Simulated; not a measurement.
# Ga8Ni2Ho2, PBE: a self-consistent calculation at fixed positions

Program: an electronic-structure code (development build), plane waves with its own PAW datasets. The cell matches entry 1523100 of the Crystallography Open Database, at 0.995 times its volume per atom.

## Input

Lengths are in Å, energies in eV and positions fractional. Keys for the starting density, mixing and convergence are left out.

```yaml
crystal:
  lattice:
    - [4.0463, 0.0, 0.0]
    - [2.02315, -7.56747, 0.0]
    - [0.0, 0.0, -6.534181]
  atoms:
    - { symbol: Ga, position: [0.5, 0.0, 0.0] }
    - { symbol: Ga, position: [0.5, 0.0, 0.5] }
    - { symbol: Ga, position: [0.316, 0.368, 0.949] }
    - { symbol: Ga, position: [0.684, 0.632, 0.449] }
    - { symbol: Ga, position: [0.684, 0.632, 0.051] }
    - { symbol: Ga, position: [0.316, 0.368, 0.551] }
    - { symbol: Ni, position: [0.774, 0.452, 0.75] }
    - { symbol: Ni, position: [0.226, 0.548, 0.25] }
    - { symbol: Ho, position: [0.119, 0.762, 0.75] }
    - { symbol: Ho, position: [0.881, 0.238, 0.25] }
    - { symbol: Ga, position: [0.927, 0.146, 0.75] }
    - { symbol: Ga, position: [0.073, 0.854, 0.25] }
kpoints:
  mp_grid: { grid: [5, 3, 3], shift: [0.5, 0.0, 0.5] }
magnetization:
  spin_polarized: false
scf:
  occupations: { method: fermi_dirac }
  lower_state_search: "off"
hamiltonian:
  pseudopotentials: { kind: paw }
  xc: pbe
basis:
  ecutwfc: 420
```

## Result

- Free energy: -64583.8922 eV per cell, -5381.9910 eV per atom (its zero depends on the PAW datasets)
- Energy extrapolated to zero smearing: -64583.2149 eV per cell
- Valence electrons: 182
- k-points at the start of the run: 16
- Spin: not polarised

Electrons near each atom are the smooth valence density's integral over a sphere (radii in Å: Ga 1.40, Ni 1.38, Ho 1.40). The spheres may overlap, only waves up to 11 Å⁻¹ are summed, and the values aren't ionic charges.

| Atom | Electrons |
|---|---|
| Ga 1 | 11.92 |
| Ga 2 | 11.92 |
| Ga 3 | 12.24 |
| Ga 4 | 12.24 |
| Ga 5 | 12.24 |
| Ga 6 | 12.24 |
| Ni 7 | 17.99 |
| Ni 8 | 17.99 |
| Ho 9 | 19.04 |
| Ho 10 | 19.04 |
| Ga 11 | 12.08 |
| Ga 12 | 12.08 |

Long-wave Fourier components of the smooth valence density, as its integral over the cell times exp(-iG·r), in electrons:

| h k l | d, Å | Re | Im |
|---|---|---|---|
| 0 1 0 | 7.567 | -23.6 | 0.00 |
| 0 1 1 | 4.946 | 2.81 | 0.00 |
| 0 1 -1 | 4.946 | -2.81 | 0.00 |
| 1 0 0 | 3.909 | 9.02 | 0.00 |
| 1 1 0 | 3.909 | 9.02 | 0.00 |
| 0 2 0 | 3.784 | 5.41 | 0.00 |
| 1 0 1 | 3.355 | -6.06 | 0.00 |
| 1 0 -1 | 3.355 | 6.06 | 0.00 |
| 1 1 1 | 3.355 | 6.06 | 0.00 |
| 1 1 -1 | 3.355 | -6.06 | 0.00 |
| 0 2 1 | 3.274 | -14.0 | 0.00 |
| 0 2 -1 | 3.274 | 14.0 | 0.00 |
| 0 0 2 | 3.267 | -26.7 | 0.00 |
| 1 2 0 | 3.156 | -9.25 | 0.00 |

This state isn't known to be the ground state.
